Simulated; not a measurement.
# Lu2Cl2O4H4, r2SCAN: a self-consistent calculation at fixed positions

Program: an electronic-structure code (development build), plane waves with its own PAW datasets. The cell is strained, with displaced atoms. It was generated, and needn't be a real material.

## Input

Lengths are in Å, energies in eV and positions fractional. Keys for the starting density, mixing and convergence are left out.

```yaml
crystal:
  lattice:
    - [6.261193, -0.096881, 0.106654]
    - [-0.055041, 3.47238, -0.051023]
    - [-1.598243, -0.06552, 6.375736]
  atoms:
    - { symbol: Lu, position: [0.275529, 0.245351, 0.10382] }
    - { symbol: Lu, position: [0.709547, 0.7412, 0.886339] }
    - { symbol: Cl, position: [0.217103, 0.746984, 0.426356] }
    - { symbol: Cl, position: [0.770377, 0.243401, 0.57349] }
    - { symbol: O, position: [0.108249, 0.744865, 0.904882] }
    - { symbol: O, position: [0.889224, 0.253699, 0.091521] }
    - { symbol: H, position: [0.134245, 0.759736, 0.762846] }
    - { symbol: H, position: [0.875303, 0.238872, 0.233798] }
    - { symbol: O, position: [0.546281, 0.766435, 0.169893] }
    - { symbol: O, position: [0.457198, 0.275684, 0.843425] }
    - { symbol: H, position: [0.641637, 0.751132, 0.299531] }
    - { symbol: H, position: [0.355787, 0.26577, 0.699732] }
kpoints:
  mp_grid: { grid: [3, 5, 3], shift: [0.0, 0.0, 0.5] }
magnetization:
  spin_polarized: false
scf:
  occupations: { method: methfessel_paxton, width: 0.2002 }
  lower_state_search: "off"
hamiltonian:
  pseudopotentials: { kind: paw }
  xc: r2scan
basis:
  ecutwfc: 500
```

## Result

- Free energy: -34008.9584 eV per cell, -2834.0799 eV per atom (its zero depends on the PAW datasets)
- Energy extrapolated to zero smearing: -34008.9584 eV per cell
- Valence electrons: 92
- k-points at the start of the run: 23
- Spin: not polarised

Electrons near each atom are the smooth valence density's integral over a sphere (radii in Å: Lu 1.40, Cl 1.28, O 0.95, H 0.66). The spheres may overlap, only waves up to 11 Å⁻¹ are summed, and the values aren't ionic charges.

| Atom | Electrons |
|---|---|
| Lu 1 | 22.85 |
| Lu 2 | 22.85 |
| Cl 3 | 6.27 |
| Cl 4 | 6.28 |
| O 5 | 5.91 |
| O 6 | 5.92 |
| H 7 | 1.00 |
| H 8 | 1.07 |
| O 9 | 5.95 |
| O 10 | 5.91 |
| H 11 | 1.16 |
| H 12 | 0.94 |

Long-wave Fourier components of the smooth valence density, as its integral over the cell times exp(-iG·r), in electrons:

| h k l | d, Å | Re | Im |
|---|---|---|---|
| 0 0 1 | 6.400 | 39.0 | 0.90 |
| 1 0 0 | 6.096 | -9.15 | -0.17 |
| 1 0 -1 | 5.020 | 16.0 | 0.18 |
| 1 0 1 | 3.985 | -26.3 | -2.22 |
| 0 1 0 | 3.470 | -0.92 | 0.03 |
| 0 0 2 | 3.200 | 9.32 | 0.84 |
| 1 0 -2 | 3.142 | 26.3 | -0.49 |
| 0 1 -1 | 3.087 | 15.2 | 0.89 |
| 1 -1 0 | 3.065 | 23.8 | 0.52 |
| 2 0 0 | 3.048 | -29.0 | -3.67 |
| 2 0 -1 | 3.032 | -21.5 | -1.28 |
| 0 1 1 | 3.015 | -16.6 | -3.01 |
| 1 1 0 | 2.969 | -22.9 | -2.09 |
| 1 -1 -1 | 2.866 | 20.1 | -1.58 |

This state isn't known to be the ground state.
